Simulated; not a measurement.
# As3Ag2Nd2, PBE: a self-consistent calculation at fixed positions

Program: an electronic-structure code (development build), plane waves with its own PAW datasets. The cell is a crystal's, with a point defect. It was generated, and needn't be a real material.

## Input

Lengths are in Å, energies in eV and positions fractional. Keys for the starting density, mixing and convergence are left out.

```yaml
crystal:
  lattice:
    - [3.883132, -0.010016, -0.01101]
    - [-0.010115, 4.012621, 0.019969]
    - [-0.028817, 0.051758, 10.116737]
  atoms:
    - { symbol: As, position: [0.243468, 0.240011, 0.179364] }
    - { symbol: Ag, position: [0.246529, 0.736162, 0.999752] }
    - { symbol: Ag, position: [0.74443, 0.243004, 0.004188] }
    - { symbol: Nd, position: [0.265456, 0.278651, 0.727956] }
    - { symbol: Nd, position: [0.738159, 0.72872, 0.26398] }
    - { symbol: As, position: [0.257585, 0.75486, 0.4853] }
    - { symbol: As, position: [0.745883, 0.252461, 0.495735] }
kpoints:
  mp_grid: { grid: [5, 5, 2], shift: [0.5, 0.0, 0.5] }
magnetization:
  spin_polarized: false
scf:
  occupations: { method: fermi_dirac }
  lower_state_search: "off"
hamiltonian:
  pseudopotentials: { kind: paw }
  xc: pbe
basis:
  ecutwfc: 420
```

## Result

- Free energy: -44412.1282 eV per cell, -6344.5897 eV per atom (its zero depends on the PAW datasets)
- Energy extrapolated to zero smearing: -44411.5107 eV per cell
- Valence electrons: 111
- k-points at the start of the run: 25
- Spin: not polarised

Electrons near each atom are the smooth valence density's integral over a sphere (radii in Å: As 1.40, Ag 1.40, Nd 1.40). The spheres may overlap, only waves up to 11 Å⁻¹ are summed, and the values aren't ionic charges.

| Atom | Electrons |
|---|---|
| As 1 | 14.30 |
| Ag 2 | 18.15 |
| Ag 3 | 18.20 |
| Nd 4 | 11.49 |
| Nd 5 | 11.65 |
| As 6 | 14.04 |
| As 7 | 14.04 |

Long-wave Fourier components of the smooth valence density, as its integral over the cell times exp(-iG·r), in electrons:

| h k l | d, Å | Re | Im |
|---|---|---|---|
| 0 0 1 | 10.116 | 11.0 | -15.3 |
| 0 0 2 | 5.058 | 29.7 | -8.69 |
| 0 1 0 | 4.012 | -2.49 | -11.7 |
| 1 0 0 | 3.883 | -2.05 | -11.5 |
| 0 1 1 | 3.743 | 6.12 | -5.47 |
| 0 1 -1 | 3.717 | -6.39 | -3.36 |
| 1 0 -1 | 3.632 | -4.43 | -3.92 |
| 1 0 1 | 3.618 | 6.38 | -4.94 |
| 0 0 3 | 3.372 | 0.64 | -1.52 |
| 0 1 2 | 3.159 | -12.0 | 5.91 |
| 0 1 -2 | 3.128 | 14.5 | 6.50 |
| 1 0 -2 | 3.088 | 8.97 | 6.81 |
| 1 0 2 | 3.072 | -9.03 | 6.17 |
| 1 -1 0 | 2.797 | -21.6 | 0.60 |

This state isn't known to be the ground state.
